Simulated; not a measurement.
# ScS2I, BLYP: a self-consistent calculation at fixed positions

Program: an electronic-structure code (development build), plane waves with its own PAW datasets. The system is an isolated atom, molecule or cluster in a periodic box.

## Input

Lengths are in Å, energies in eV and positions fractional. Keys for the starting density, mixing and convergence are left out.

```yaml
crystal:
  lattice:
    - [12.938544, 0.0, 0.0]
    - [0.0, 12.938544, 0.0]
    - [0.0, 0.0, 12.938544]
  atoms:
    - { symbol: Sc, position: [0.5, 0.5, 0.5] }
    - { symbol: S, position: [0.693049613, 0.5, 0.5] }
    - { symbol: S, position: [0.403475194, 0.667185869, 0.5] }
    - { symbol: I, position: [0.386209065, 0.302908319, 0.5] }
kpoints:
  mp_grid: { grid: [1, 1, 1], shift: [0.0, 0.0, 0.0] }
magnetization:
  spin_polarized: false
scf:
  occupations: { method: fermi_dirac, width: 0.0288 }
  lower_state_search: "off"
hamiltonian:
  pseudopotentials: { kind: paw }
  xc: blyp
basis:
  ecutwfc: 420
```

## Result

- Free energy: -11486.1591 eV per cell, -2871.5398 eV per atom (its zero depends on the PAW datasets)
- Energy extrapolated to zero smearing: -11486.1283 eV per cell
- Valence electrons: 40
- k-points at the start of the run: 1
- Spin: not polarised

Electrons near each atom are the smooth valence density's integral over a sphere (radii in Å: Sc 1.40, S 1.32, I 1.40). The spheres may overlap, only waves up to 11 Å⁻¹ are summed, and the values aren't ionic charges.

| Atom | Electrons |
|---|---|
| Sc 1 | 9.36 |
| S 2 | 4.98 |
| S 3 | 4.98 |
| I 4 | 15.02 |

Long-wave Fourier components of the smooth valence density, as its integral over the cell times exp(-iG·r), in electrons:

| h k l | d, Å | Re | Im |
|---|---|---|---|
| 0 0 1 | 12.938 | -38.5 | 0.00 |
| 0 1 0 | 12.938 | -24.3 | -10.5 |
| 1 0 0 | 12.938 | -29.5 | -8.67 |
| 0 1 1 | 9.149 | 23.4 | 10.2 |
| 0 1 -1 | 9.149 | 23.4 | 10.2 |
| 1 0 1 | 9.149 | 28.4 | 8.41 |
| 1 0 -1 | 9.149 | 28.4 | 8.41 |
| 1 1 0 | 9.149 | 10.8 | 7.16 |
| 1 -1 0 | 9.149 | 25.0 | -7.66 |
| 1 1 1 | 7.470 | -10.4 | -7.05 |
| 1 1 -1 | 7.470 | -10.4 | -7.05 |
| 1 -1 1 | 7.470 | -24.3 | 7.41 |
| 1 -1 -1 | 7.470 | -24.3 | 7.41 |
| 0 0 2 | 6.469 | 34.4 | 0.00 |

This state isn't known to be the ground state.
